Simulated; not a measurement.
# Ce4Se3O4, PBE: a self-consistent calculation at fixed positions

Program: an electronic-structure code (development build), plane waves with its own PAW datasets. The cell is strained, with displaced atoms. It was generated, and needn't be a real material.

## Input

Lengths are in Å, energies in eV and positions fractional. Keys for the starting density, mixing and convergence are left out.

```yaml
crystal:
  lattice:
    - [-8.69508, 0.145118, 0.310599]
    - [0.069003, -3.976211, 0.033091]
    - [-0.271058, 1.935102, 6.156594]
  atoms:
    - { symbol: Ce, position: [0.999797, 0.982792, 0.976649] }
    - { symbol: Ce, position: [0.49538, 0.024596, 0.025106] }
    - { symbol: Ce, position: [0.763547, 0.723384, 0.357993] }
    - { symbol: Ce, position: [0.254932, 0.698545, 0.360784] }
    - { symbol: Se, position: [0.652066, 0.372791, 0.682193] }
    - { symbol: Se, position: [0.369282, 0.375495, 0.702753] }
    - { symbol: Se, position: [0.997838, 0.310604, 0.617658] }
    - { symbol: O, position: [0.755554, 0.117074, 0.199958] }
    - { symbol: O, position: [0.250341, 0.061412, 0.181309] }
    - { symbol: O, position: [0.99794, 0.591617, 0.183495] }
    - { symbol: O, position: [0.508052, 0.588043, 0.239742] }
kpoints:
  mp_grid: { grid: [2, 5, 3], shift: [0.0, 0.5, 0.0] }
magnetization:
  spin_polarized: false
scf:
  occupations: { method: fermi_dirac }
  lower_state_search: "off"
hamiltonian:
  pseudopotentials: { kind: paw }
  xc: pbe
basis:
  ecutwfc: 420
```

## Result

- Free energy: -44997.9626 eV per cell, -4090.7239 eV per atom (its zero depends on the PAW datasets)
- Energy extrapolated to zero smearing: -44997.5091 eV per cell
- Valence electrons: 120
- k-points at the start of the run: 16
- Spin: not polarised

Electrons near each atom are the smooth valence density's integral over a sphere (radii in Å: Ce 1.40, Se 1.40, O 0.95). The spheres may overlap, only waves up to 11 Å⁻¹ are summed, and the values aren't ionic charges.

| Atom | Electrons |
|---|---|
| Ce 1 | 9.32 |
| Ce 2 | 9.43 |
| Ce 3 | 9.56 |
| Ce 4 | 9.49 |
| Se 5 | 15.14 |
| Se 6 | 15.10 |
| Se 7 | 15.07 |
| O 8 | 5.72 |
| O 9 | 5.74 |
| O 10 | 5.69 |
| O 11 | 5.69 |

Long-wave Fourier components of the smooth valence density, as its integral over the cell times exp(-iG·r), in electrons:

| h k l | d, Å | Re | Im |
|---|---|---|---|
| 1 0 0 | 8.673 | -3.13 | 1.54 |
| 0 0 1 | 6.160 | -7.67 | 1.01 |
| 1 0 1 | 5.208 | -2.68 | -7.04 |
| 1 0 -1 | 4.854 | -2.43 | 2.00 |
| 2 0 0 | 4.336 | 7.93 | 3.22 |
| 0 1 0 | 3.803 | -12.8 | -17.1 |
| 0 1 -1 | 3.761 | -8.68 | 22.9 |
| 2 0 1 | 3.677 | 11.3 | 13.4 |
| 1 -1 1 | 3.523 | 1.60 | 1.40 |
| 1 -1 0 | 3.497 | 4.24 | -2.43 |
| 1 1 0 | 3.470 | 8.28 | 0.20 |
| 2 0 -1 | 3.428 | 10.5 | -11.3 |
| 1 1 -1 | 3.383 | -0.23 | -1.33 |
| 0 0 2 | 3.080 | -22.5 | -26.4 |

This state isn't known to be the ground state.
